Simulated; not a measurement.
# ZnPtC6N6, r2SCAN: a self-consistent calculation at fixed positions

Program: an electronic-structure code (development build), plane waves with its own PAW datasets. The cell is strained, with displaced atoms. It was generated, and needn't be a real material.

## Input

Lengths are in Å, energies in eV and positions fractional. Keys for the starting density, mixing and convergence are left out.

```yaml
crystal:
  lattice:
    - [-0.00063634, 5.09429275, 5.11906224]
    - [5.24931902, -0.04375685, 5.16218275]
    - [5.15235914, 5.04045339, 0.05320303]
  atoms:
    - { symbol: Zn, position: [0.50078581, 0.50192969, 0.49998079] }
    - { symbol: Pt, position: [0.99416581, 0.00797145, 0.99379671] }
    - { symbol: C, position: [0.18861509, 0.19208837, 0.80708146] }
    - { symbol: C, position: [0.81080776, 0.8064879, 0.19299437] }
    - { symbol: C, position: [0.80322007, 0.18566482, 0.20281821] }
    - { symbol: C, position: [0.20191747, 0.79942409, 0.80594481] }
    - { symbol: C, position: [0.19141411, 0.80142232, 0.19674663] }
    - { symbol: C, position: [0.80312205, 0.18768481, 0.81656451] }
    - { symbol: "N", position: [0.29064009, 0.28909705, 0.701713] }
    - { symbol: "N", position: [0.70146571, 0.71085266, 0.29692891] }
    - { symbol: "N", position: [0.72094255, 0.29729391, 0.28648275] }
    - { symbol: "N", position: [0.29110715, 0.69651655, 0.70046809] }
    - { symbol: "N", position: [0.29793706, 0.70484044, 0.28986314] }
    - { symbol: "N", position: [0.69839066, 0.29590774, 0.70041992] }
kpoints:
  mp_grid: { grid: [3, 3, 3], shift: [0.5, 0.0, 0.5] }
magnetization:
  spin_polarized: false
scf:
  occupations: { method: fermi_dirac }
  lower_state_search: "off"
hamiltonian:
  pseudopotentials: { kind: paw }
  xc: r2scan
basis:
  ecutwfc: 500
```

## Result

- Free energy: -19671.6294 eV per cell, -1405.1164 eV per atom (its zero depends on the PAW datasets)
- Energy extrapolated to zero smearing: -19671.6294 eV per cell
- Valence electrons: 84
- k-points at the start of the run: 14
- Spin: not polarised

Electrons near each atom are the smooth valence density's integral over a sphere (radii in Å: Zn 1.40, Pt 1.40, C 1.06, N 1.02). The spheres may overlap, only waves up to 11 Å⁻¹ are summed, and the values aren't ionic charges.

| Atom | Electrons |
|---|---|
| Zn 1 | 11.59 |
| Pt 2 | 18.05 |
| C 3 | 5.38 |
| C 4 | 5.20 |
| C 5 | 5.24 |
| C 6 | 4.93 |
| C 7 | 5.29 |
| C 8 | 4.97 |
| N 9 | 5.73 |
| N 10 | 5.65 |
| N 11 | 5.69 |
| N 12 | 5.54 |
| N 13 | 5.74 |
| N 14 | 5.46 |

Long-wave Fourier components of the smooth valence density, as its integral over the cell times exp(-iG·r), in electrons:

| h k l | d, Å | Re | Im |
|---|---|---|---|
| 0 1 0 | 5.998 | 4.30 | -0.52 |
| 1 0 0 | 5.933 | 4.47 | 0.60 |
| 1 1 1 | 5.931 | 4.12 | 0.34 |
| 0 0 1 | 5.850 | 4.13 | 0.24 |
| 0 1 1 | 5.200 | 43.5 | -0.55 |
| 1 1 0 | 5.113 | 43.1 | -0.16 |
| 1 0 1 | 5.089 | 43.4 | 0.89 |
| 1 2 1 | 3.680 | 14.0 | -0.75 |
| 1 -1 0 | 3.672 | 13.6 | 1.96 |
| 1 0 -1 | 3.612 | 13.2 | 0.43 |
| 2 1 1 | 3.611 | 13.6 | -0.44 |
| 0 1 -1 | 3.603 | 13.4 | -1.07 |
| 1 1 2 | 3.603 | 14.0 | 0.32 |
| 0 2 1 | 3.157 | 3.95 | -0.24 |

This state isn't known to be the ground state.
